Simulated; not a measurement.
# Dy2Br2O4H4, PBEsol: a self-consistent calculation at fixed positions

Program: an electronic-structure code (development build), plane waves with its own PAW datasets. The cell is a known structure type with other elements put in, at an estimated volume. It was generated, and needn't be a real material.

## Input

Lengths are in Å, energies in eV and positions fractional. Keys for the starting density, mixing and convergence are left out.

```yaml
crystal:
  lattice:
    - [6.396761, 0.0, 0.0]
    - [0.0, 3.765167, 0.0]
    - [-2.114724, 0.0, 6.497637]
  atoms:
    - { symbol: Dy, position: [0.28985, 0.25, 0.1169] }
    - { symbol: Dy, position: [0.71015, 0.75, 0.8831] }
    - { symbol: Br, position: [0.2365, 0.75, 0.4321] }
    - { symbol: Br, position: [0.7635, 0.25, 0.5679] }
    - { symbol: O, position: [0.1015, 0.75, 0.9096] }
    - { symbol: O, position: [0.8985, 0.25, 0.0904] }
    - { symbol: H, position: [0.1228, 0.75, 0.769] }
    - { symbol: H, position: [0.8772, 0.25, 0.231] }
    - { symbol: O, position: [0.5529, 0.75, 0.1632] }
    - { symbol: O, position: [0.4471, 0.25, 0.8368] }
    - { symbol: H, position: [0.6681, 0.75, 0.3032] }
    - { symbol: H, position: [0.3319, 0.25, 0.6968] }
kpoints:
  mp_grid: { grid: [3, 5, 3], shift: [0.5, 0.0, 0.5] }
magnetization:
  spin_polarized: false
scf:
  occupations: { method: fermi_dirac }
  lower_state_search: "off"
hamiltonian:
  pseudopotentials: { kind: paw }
  xc: pbesol
basis:
  ecutwfc: 420
```

## Result

- Free energy: -28776.6374 eV per cell, -2398.0531 eV per atom (its zero depends on the PAW datasets)
- Energy extrapolated to zero smearing: -28775.7976 eV per cell
- Valence electrons: 82
- k-points at the start of the run: 15
- Spin: not polarised

Electrons near each atom are the smooth valence density's integral over a sphere (radii in Å: Dy 1.40, Br 1.40, O 0.95, H 0.66). The spheres may overlap, only waves up to 11 Å⁻¹ are summed, and the values aren't ionic charges.

| Atom | Electrons |
|---|---|
| Dy 1 | 17.73 |
| Dy 2 | 17.73 |
| Br 3 | 6.10 |
| Br 4 | 6.10 |
| O 5 | 5.77 |
| O 6 | 5.77 |
| H 7 | 0.94 |
| H 8 | 0.94 |
| O 9 | 5.77 |
| O 10 | 5.77 |
| H 11 | 0.94 |
| H 12 | 0.94 |

Long-wave Fourier components of the smooth valence density, as its integral over the cell times exp(-iG·r), in electrons:

| h k l | d, Å | Re | Im |
|---|---|---|---|
| 0 0 1 | 6.498 | 30.7 | 0.00 |
| 1 0 0 | 6.083 | -8.86 | 0.00 |
| 1 0 -1 | 5.341 | 12.6 | 0.00 |
| 1 0 1 | 3.881 | -18.3 | 0.00 |
| 1 0 -2 | 3.325 | 20.0 | 0.00 |
| 0 1 1 | 3.258 | -12.1 | 0.00 |
| 0 1 -1 | 3.258 | 12.1 | 0.00 |
| 0 0 2 | 3.249 | 4.76 | 0.00 |
| 1 1 0 | 3.201 | -16.7 | 0.00 |
| 1 -1 0 | 3.201 | 16.7 | 0.00 |
| 2 0 -1 | 3.155 | -13.1 | 0.00 |
| 1 1 -1 | 3.077 | -12.3 | 0.00 |
| 1 -1 -1 | 3.077 | 12.3 | 0.00 |
| 2 0 0 | 3.041 | -18.7 | 0.00 |

This state isn't known to be the ground state.
